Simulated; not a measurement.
# Sn8O15C, PBE: a self-consistent calculation at fixed positions

Program: an electronic-structure code (development build), plane waves with its own PAW datasets. The cell is a crystal's, with a point defect. It was generated, and needn't be a real material.

## Input

Lengths are in Å, energies in eV and positions fractional. Keys for the starting density, mixing and convergence are left out.

```yaml
crystal:
  lattice:
    - [4.80524271, 4.80524271, 0.0]
    - [-4.80524271, 4.80524271, 0.0]
    - [0.0, 0.0, 6.34292038]
  atoms:
    - { symbol: Sn, position: [0.0, 0.0, 0.0] }
    - { symbol: Sn, position: [0.0, 0.0, 0.5] }
    - { symbol: Sn, position: [0.5, 0.5, 0.0] }
    - { symbol: Sn, position: [0.5, 0.5, 0.5] }
    - { symbol: Sn, position: [0.5, 0.0, 0.25] }
    - { symbol: Sn, position: [0.5, 0.0, 0.75] }
    - { symbol: Sn, position: [0.0, 0.5, 0.25] }
    - { symbol: Sn, position: [0.0, 0.5, 0.75] }
    - { symbol: O, position: [0.304, 0.0, 0.0] }
    - { symbol: O, position: [0.304, 0.0, 0.5] }
    - { symbol: O, position: [0.804, 0.5, 0.0] }
    - { symbol: O, position: [0.804, 0.5, 0.5] }
    - { symbol: O, position: [0.696, 0.0, 0.0] }
    - { symbol: O, position: [0.696, 0.0, 0.5] }
    - { symbol: O, position: [0.196, 0.5, 0.0] }
    - { symbol: O, position: [0.196, 0.5, 0.5] }
    - { symbol: O, position: [0.5, 0.696, 0.25] }
    - { symbol: O, position: [0.5, 0.696, 0.75] }
    - { symbol: O, position: [0.0, 0.196, 0.25] }
    - { symbol: O, position: [0.0, 0.196, 0.75] }
    - { symbol: O, position: [0.5, 0.304, 0.25] }
    - { symbol: O, position: [0.5, 0.304, 0.75] }
    - { symbol: O, position: [0.0, 0.804, 0.25] }
    - { symbol: C, position: [0.0, 0.804, 0.75], spin: 2.0 }
kpoints:
  mp_grid: { grid: [3, 3, 3], shift: [0.0, 0.0, 0.5] }
magnetization:
  spin_polarized: true
scf:
  occupations: { method: fermi_dirac }
hamiltonian:
  pseudopotentials: { kind: paw }
  xc: pbe
basis:
  ecutwfc: 420
```

## Result

- Free energy: -56949.7074 eV per cell, -2372.9045 eV per atom (its zero depends on the PAW datasets)
- Energy extrapolated to zero smearing: -56949.6731 eV per cell
- Valence electrons: 206
- k-points at the start of the run: 8
- Spin: collinear

Electrons near each atom are the smooth valence density's integral over a sphere (radii in Å: Sn 1.40, O 0.95, C 1.06). The spheres may overlap, only waves up to 11 Å⁻¹ are summed, and the values aren't ionic charges. The spin moments are the program's own, from other spheres that don't overlap.

| Atom | Electrons | Spin moment, μB |
|---|---|---|
| Sn 1 | 12.81 | 0.00 |
| Sn 2 | 12.81 | 0.00 |
| Sn 3 | 12.68 | 0.00 |
| Sn 4 | 12.68 | 0.00 |
| Sn 5 | 12.68 | 0.00 |
| Sn 6 | 12.69 | 0.00 |
| Sn 7 | 12.68 | 0.00 |
| Sn 8 | 12.81 | 0.00 |
| O 9 | 5.76 | 0.00 |
| O 10 | 5.76 | 0.00 |
| O 11 | 5.76 | 0.00 |
| O 12 | 5.76 | 0.00 |
| O 13 | 5.76 | 0.00 |
| O 14 | 5.76 | 0.00 |
| O 15 | 5.76 | 0.00 |
| O 16 | 5.76 | 0.00 |
| O 17 | 5.76 | 0.00 |
| O 18 | 5.77 | 0.00 |
| O 19 | 5.76 | 0.00 |
| O 20 | 5.76 | 0.00 |
| O 21 | 5.76 | 0.00 |
| O 22 | 5.76 | 0.00 |
| O 23 | 5.77 | 0.00 |
| C 24 | 3.74 | 0.05 |

Long-wave Fourier components of the smooth valence density, as its integral over the cell times exp(-iG·r), in electrons:

| h k l | d, Å | Re | Im |
|---|---|---|---|
| 0 1 0 | 6.796 | -0.71 | -1.97 |
| 1 0 0 | 6.796 | -1.98 | 0.00 |
| 0 0 1 | 6.343 | 0.00 | -2.13 |
| 1 1 0 | 4.805 | -0.68 | -1.96 |
| 1 -1 0 | 4.805 | -0.68 | 1.96 |
| 0 1 1 | 4.637 | 2.13 | -0.74 |
| 0 1 -1 | 4.637 | -2.13 | 0.74 |
| 1 0 1 | 4.637 | 0.00 | -2.10 |
| 1 0 -1 | 4.637 | 0.00 | 2.10 |
| 1 1 1 | 3.830 | 2.05 | -0.74 |
| 1 1 -1 | 3.830 | -2.05 | 0.74 |
| 1 -1 1 | 3.830 | -2.05 | -0.74 |
| 1 -1 -1 | 3.830 | 2.05 | 0.74 |
| 0 2 0 | 3.398 | 80.5 | -1.40 |

This state isn't known to be the ground state.
